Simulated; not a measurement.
# Sc5Pd4Si6, a composed functional: a self-consistent calculation at fixed positions

Program: an electronic-structure code (development build), plane waves with its own PAW datasets. The cell is strained, with displaced atoms. It was generated, and needn't be a real material.

## Input

Lengths are in Å, energies in eV and positions fractional. Keys for the starting density, mixing and convergence are left out.

```yaml
crystal:
  lattice:
    - [-1.986398, 4.621767, 6.444071]
    - [3.927155, -0.011892, -0.005244]
    - [1.958109, 4.688751, -6.500774]
  atoms:
    - { symbol: Sc, position: [0.009057, 0.007865, 0.001858] }
    - { symbol: Sc, position: [0.27609, 0.270113, 0.728188] }
    - { symbol: Sc, position: [0.728708, 0.7249, 0.280632] }
    - { symbol: Sc, position: [0.66269, 0.487371, 0.673827] }
    - { symbol: Sc, position: [0.32371, 0.495608, 0.32696] }
    - { symbol: Pd, position: [0.434287, 0.167635, 0.09773] }
    - { symbol: Pd, position: [0.903834, 0.175937, 0.56821] }
    - { symbol: Pd, position: [0.56, 0.841441, 0.891488] }
    - { symbol: Pd, position: [0.0997, 0.817477, 0.449181] }
    - { symbol: Si, position: [0.735192, 0.375774, 0.022473] }
    - { symbol: Si, position: [0.976834, 0.368459, 0.268042] }
    - { symbol: Si, position: [0.267512, 0.659193, 0.979975] }
    - { symbol: Si, position: [0.014254, 0.638253, 0.724501] }
    - { symbol: Si, position: [0.412001, 0.910772, 0.591549] }
    - { symbol: Si, position: [0.586516, 0.093126, 0.416446] }
kpoints:
  mp_grid: { grid: [3, 5, 3], shift: [0.0, 0.5, 0.5] }
magnetization:
  spin_polarized: false
scf:
  occupations: { method: fermi_dirac, width: 0.016 }
  lower_state_search: "off"
hamiltonian:
  pseudopotentials: { kind: paw }
  xc: { exchange: r2scan, correlation: pbe }
basis:
  ecutwfc: 500
```

## Result

- Free energy: -42492.4466 eV per cell, -2832.8298 eV per atom (its zero depends on the PAW datasets)
- Energy extrapolated to zero smearing: -42492.4455 eV per cell
- Valence electrons: 151
- k-points at the start of the run: 23
- Spin: not polarised

Electrons near each atom are the smooth valence density's integral over a sphere (radii in Å: Sc 1.40, Pd 1.40, Si 1.40). The spheres may overlap, only waves up to 11 Å⁻¹ are summed, and the values aren't ionic charges.

| Atom | Electrons |
|---|---|
| Sc 1 | 9.40 |
| Sc 2 | 9.73 |
| Sc 3 | 9.68 |
| Sc 4 | 9.70 |
| Sc 5 | 9.65 |
| Pd 6 | 17.65 |
| Pd 7 | 17.73 |
| Pd 8 | 17.69 |
| Pd 9 | 17.70 |
| Si 10 | 3.77 |
| Si 11 | 3.80 |
| Si 12 | 3.83 |
| Si 13 | 3.89 |
| Si 14 | 4.10 |
| Si 15 | 3.95 |

Long-wave Fourier components of the smooth valence density, as its integral over the cell times exp(-iG·r), in electrons:

| h k l | d, Å | Re | Im |
|---|---|---|---|
| 0 0 1 | 7.601 | -6.98 | 2.69 |
| 1 0 0 | 7.514 | -5.98 | -1.63 |
| 1 0 -1 | 6.469 | -24.0 | -0.23 |
| 1 0 1 | 4.655 | -36.7 | -1.40 |
| 1 0 -2 | 3.932 | 12.3 | 0.15 |
| 2 0 -1 | 3.895 | 6.53 | -1.42 |
| 0 0 2 | 3.800 | 13.5 | -1.35 |
| 1 -1 -1 | 3.761 | 15.7 | 0.47 |
| 2 0 0 | 3.757 | 14.9 | -0.34 |
| 0 1 0 | 3.755 | 14.4 | -1.11 |
| 1 -1 0 | 3.626 | 11.6 | -1.07 |
| 0 1 1 | 3.611 | 16.2 | 0.24 |
| 2 0 -2 | 3.235 | 2.40 | 0.29 |
| 0 1 -1 | 3.166 | 4.27 | -3.22 |

This state isn't known to be the ground state.
